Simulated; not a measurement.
# Ti2Ru6, PBE: a self-consistent calculation at fixed positions

Program: an electronic-structure code (development build), plane waves with its own PAW datasets. The cell is a known structure type with other elements put in, then strained and with its atoms displaced. It was generated, and needn't be a real material.

## Input

Lengths are in Å, energies in eV and positions fractional. Keys for the starting density, mixing and convergence are left out.

```yaml
crystal:
  lattice:
    - [5.635209, -0.06185, 0.030976]
    - [-2.871168, 4.787472, -0.037909]
    - [0.02471, -0.020653, 4.485049]
  atoms:
    - { symbol: Ti, position: [0.334582, 0.677171, 0.258733] }
    - { symbol: Ti, position: [0.659882, 0.330168, 0.758781] }
    - { symbol: Ru, position: [0.799396, 0.64363, 0.229647] }
    - { symbol: Ru, position: [0.13798, 0.773346, 0.757427] }
    - { symbol: Ru, position: [0.338741, 0.221923, 0.304561] }
    - { symbol: Ru, position: [0.151439, 0.256791, 0.774412] }
    - { symbol: Ru, position: [0.78884, 0.191433, 0.256136] }
    - { symbol: Ru, position: [0.701766, 0.87662, 0.777224] }
kpoints:
  mp_grid: { grid: [4, 4, 4], shift: [0.0, 0.0, 0.0] }
magnetization:
  spin_polarized: false
scf:
  occupations: { method: fermi_dirac }
  lower_state_search: "off"
hamiltonian:
  pseudopotentials: { kind: paw }
  xc: pbe
basis:
  ecutwfc: 420
```

## Result

- Free energy: -40271.1618 eV per cell, -5033.8952 eV per atom (its zero depends on the PAW datasets)
- Energy extrapolated to zero smearing: -40271.0076 eV per cell
- Valence electrons: 120
- k-points at the start of the run: 36
- Spin: not polarised

Electrons near each atom are the smooth valence density's integral over a sphere (radii in Å: Ti 1.40, Ru 1.40). The spheres may overlap, only waves up to 11 Å⁻¹ are summed, and the values aren't ionic charges.

| Atom | Electrons |
|---|---|
| Ti 1 | 11.06 |
| Ti 2 | 11.32 |
| Ru 3 | 15.36 |
| Ru 4 | 15.19 |
| Ru 5 | 15.41 |
| Ru 6 | 15.43 |
| Ru 7 | 15.34 |
| Ru 8 | 15.36 |

Long-wave Fourier components of the smooth valence density, as its integral over the cell times exp(-iG·r), in electrons:

| h k l | d, Å | Re | Im |
|---|---|---|---|
| 1 -1 0 | 4.895 | 3.88 | -2.66 |
| 1 0 0 | 4.801 | 2.20 | 5.74 |
| 0 1 0 | 4.755 | 0.58 | -5.50 |
| 0 0 1 | 4.485 | 1.56 | 0.49 |
| 1 -1 1 | 3.330 | -3.23 | 4.43 |
| 1 0 1 | 3.285 | 7.71 | 13.6 |
| 1 -1 -1 | 3.284 | 3.63 | 0.55 |
| 0 1 -1 | 3.278 | 4.33 | -4.79 |
| 1 0 -1 | 3.270 | -2.00 | -4.37 |
| 0 1 1 | 3.248 | -4.94 | 13.2 |
| 2 -1 0 | 2.817 | -2.38 | -6.13 |
| 1 -2 0 | 2.789 | -0.52 | 16.7 |
| 1 1 0 | 2.737 | -1.90 | 5.27 |
| 2 -2 0 | 2.448 | -8.70 | -1.13 |

This state isn't known to be the ground state.
